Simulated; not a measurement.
# Ti2Ge2Dy2, PBE: a self-consistent calculation at fixed positions

Program: an electronic-structure code (development build), plane waves with its own PAW datasets. The cell is strained, with displaced atoms. It was generated, and needn't be a real material.

## Input

Lengths are in Å, energies in eV and positions fractional. Keys for the starting density, mixing and convergence are left out.

```yaml
crystal:
  lattice:
    - [4.033551, 0.035548, -0.049664]
    - [0.035548, 4.025446, -0.004178]
    - [-0.093641, -0.007878, 7.862775]
  atoms:
    - { symbol: Ti, position: [0.737083, 0.265672, 0.990768] }
    - { symbol: Ti, position: [0.228611, 0.734264, 0.009264] }
    - { symbol: Ge, position: [0.280442, 0.257839, 0.262781] }
    - { symbol: Ge, position: [0.715336, 0.7521, 0.744666] }
    - { symbol: Dy, position: [0.272534, 0.261444, 0.665441] }
    - { symbol: Dy, position: [0.789217, 0.72956, 0.332653] }
kpoints:
  mp_grid: { grid: [5, 5, 3], shift: [0.0, 0.0, 0.0] }
magnetization:
  spin_polarized: false
scf:
  occupations: { method: fermi_dirac }
  lower_state_search: "off"
hamiltonian:
  pseudopotentials: { kind: paw }
  xc: pbe
basis:
  ecutwfc: 420
```

## Result

- Free energy: -34796.1626 eV per cell, -5799.3604 eV per atom (its zero depends on the PAW datasets)
- Energy extrapolated to zero smearing: -34795.3616 eV per cell
- Valence electrons: 92
- k-points at the start of the run: 38
- Spin: not polarised

Electrons near each atom are the smooth valence density's integral over a sphere (radii in Å: Ti 1.40, Ge 1.40, Dy 1.40). The spheres may overlap, only waves up to 11 Å⁻¹ are summed, and the values aren't ionic charges.

| Atom | Electrons |
|---|---|
| Ti 1 | 10.82 |
| Ti 2 | 10.80 |
| Ge 3 | 13.11 |
| Ge 4 | 13.14 |
| Dy 5 | 17.96 |
| Dy 6 | 17.92 |

Long-wave Fourier components of the smooth valence density, as its integral over the cell times exp(-iG·r), in electrons:

| h k l | d, Å | Re | Im |
|---|---|---|---|
| 0 0 1 | 7.861 | 2.09 | -0.08 |
| 1 0 0 | 4.032 | -2.61 | -0.32 |
| 0 1 0 | 4.025 | -5.22 | -0.08 |
| 0 0 2 | 3.930 | -19.7 | 0.87 |
| 1 0 -1 | 3.623 | -2.26 | 6.02 |
| 0 1 -1 | 3.585 | -4.31 | -0.69 |
| 0 1 1 | 3.580 | 3.90 | 2.06 |
| 1 0 1 | 3.553 | 2.22 | -4.30 |
| 1 1 0 | 2.874 | -28.9 | 5.86 |
| 1 0 -2 | 2.849 | 23.6 | -3.92 |
| 1 -1 0 | 2.824 | 28.1 | -5.90 |
| 0 1 -2 | 2.814 | 17.2 | 0.33 |
| 0 1 2 | 2.810 | -16.8 | -0.98 |
| 1 0 2 | 2.781 | -16.3 | 3.57 |

This state isn't known to be the ground state.
